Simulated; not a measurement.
# Ru4Si4Ho2, PBE: a self-consistent calculation at fixed positions

Program: an electronic-structure code (development build), plane waves with its own PAW datasets. The cell matches entry 1538184 of the Crystallography Open Database, at 0.987 times its volume per atom.

## Input

Lengths are in Å, energies in eV and positions fractional. Keys for the starting density, mixing and convergence are left out.

```yaml
crystal:
  lattice:
    - [0.0, 0.0, 9.47527283]
    - [-4.13053309, 4.13053309, 0.0]
    - [2.06526654, 2.06526654, -4.73763642]
  atoms:
    - { symbol: Ru, position: [0.0, 0.75, 0.5], spin: 2.0 }
    - { symbol: Ru, position: [0.5, 0.25, 0.5], spin: -2.0 }
    - { symbol: Ru, position: [0.0, 0.25, 0.5], spin: 2.0 }
    - { symbol: Ru, position: [0.5, 0.75, 0.5], spin: -2.0 }
    - { symbol: Si, position: [0.369, 0.0, 0.0], spin: 0.0 }
    - { symbol: Si, position: [0.869, 0.5, 0.0], spin: 0.0 }
    - { symbol: Si, position: [0.131, 0.5, 0.0], spin: 0.0 }
    - { symbol: Si, position: [0.631, 0.0, 0.0], spin: 0.0 }
    - { symbol: Ho, position: [0.0, 0.0, 0.0], spin: 4.0 }
    - { symbol: Ho, position: [0.5, 0.5, 0.0], spin: -4.0 }
kpoints:
  mp_grid: { grid: [4, 3, 6], shift: [0.0, 0.0, 0.0] }
magnetization:
  spin_polarized: true
scf:
  occupations: { method: gaussian, width: 0.2169 }
hamiltonian:
  pseudopotentials: { kind: paw }
  xc: pbe
basis:
  ecutwfc: 420
```

## Result

- Free energy: -48704.9972 eV per cell, -4870.4997 eV per atom (its zero depends on the PAW datasets)
- Energy extrapolated to zero smearing: -48704.8831 eV per cell
- Valence electrons: 122
- k-points at the start of the run: 38 (the crystal's symmetry wasn't imposed)
- Spin: collinear
- Total spin moment of the cell: about 0.0 μB

Electrons near each atom are the smooth valence density's integral over a sphere (radii in Å: Ru 1.40, Si 1.40, Ho 1.40). The spheres may overlap, only waves up to 11 Å⁻¹ are summed, and the values aren't ionic charges. The spin moments are the program's own, from other spheres that don't overlap.

| Atom | Electrons | Spin moment, μB |
|---|---|---|
| Ru 1 | 15.56 | 0.00 |
| Ru 2 | 15.56 | 0.00 |
| Ru 3 | 15.56 | 0.00 |
| Ru 4 | 15.56 | 0.00 |
| Si 5 | 4.09 | 0.00 |
| Si 6 | 4.09 | 0.00 |
| Si 7 | 4.09 | 0.00 |
| Si 8 | 4.09 | 0.00 |
| Ho 9 | 18.85 | 3.68 |
| Ho 10 | 18.85 | -3.68 |

Long-wave Fourier components of the smooth valence density, as its integral over the cell times exp(-iG·r), in electrons:

| h k l | d, Å | Re | Im |
|---|---|---|---|
| 2 0 -1 | 4.738 | -18.5 | 0.00 |
| 1 1 -1 | 3.786 | 26.0 | 0.00 |
| 1 -1 -1 | 3.786 | 26.0 | 0.00 |
| 1 1 0 | 3.786 | 26.0 | 0.00 |
| 1 -1 0 | 3.786 | 26.0 | 0.00 |
| 0 2 0 | 2.921 | -7.27 | 0.00 |
| 0 0 1 | 2.921 | -7.30 | 0.00 |
| 3 1 -2 | 2.509 | 25.3 | 0.00 |
| 3 -1 -2 | 2.509 | 25.3 | 0.00 |
| 3 1 -1 | 2.509 | 25.3 | 0.00 |
| 3 -1 -1 | 2.509 | 25.3 | 0.00 |
| 2 2 -1 | 2.486 | 54.7 | 0.00 |
| 2 -2 -1 | 2.486 | 54.7 | 0.00 |
| 2 0 -2 | 2.486 | 54.7 | 0.00 |

This state isn't known to be the ground state. An open f shell has many self-consistent states, and a run often ends in a higher one.
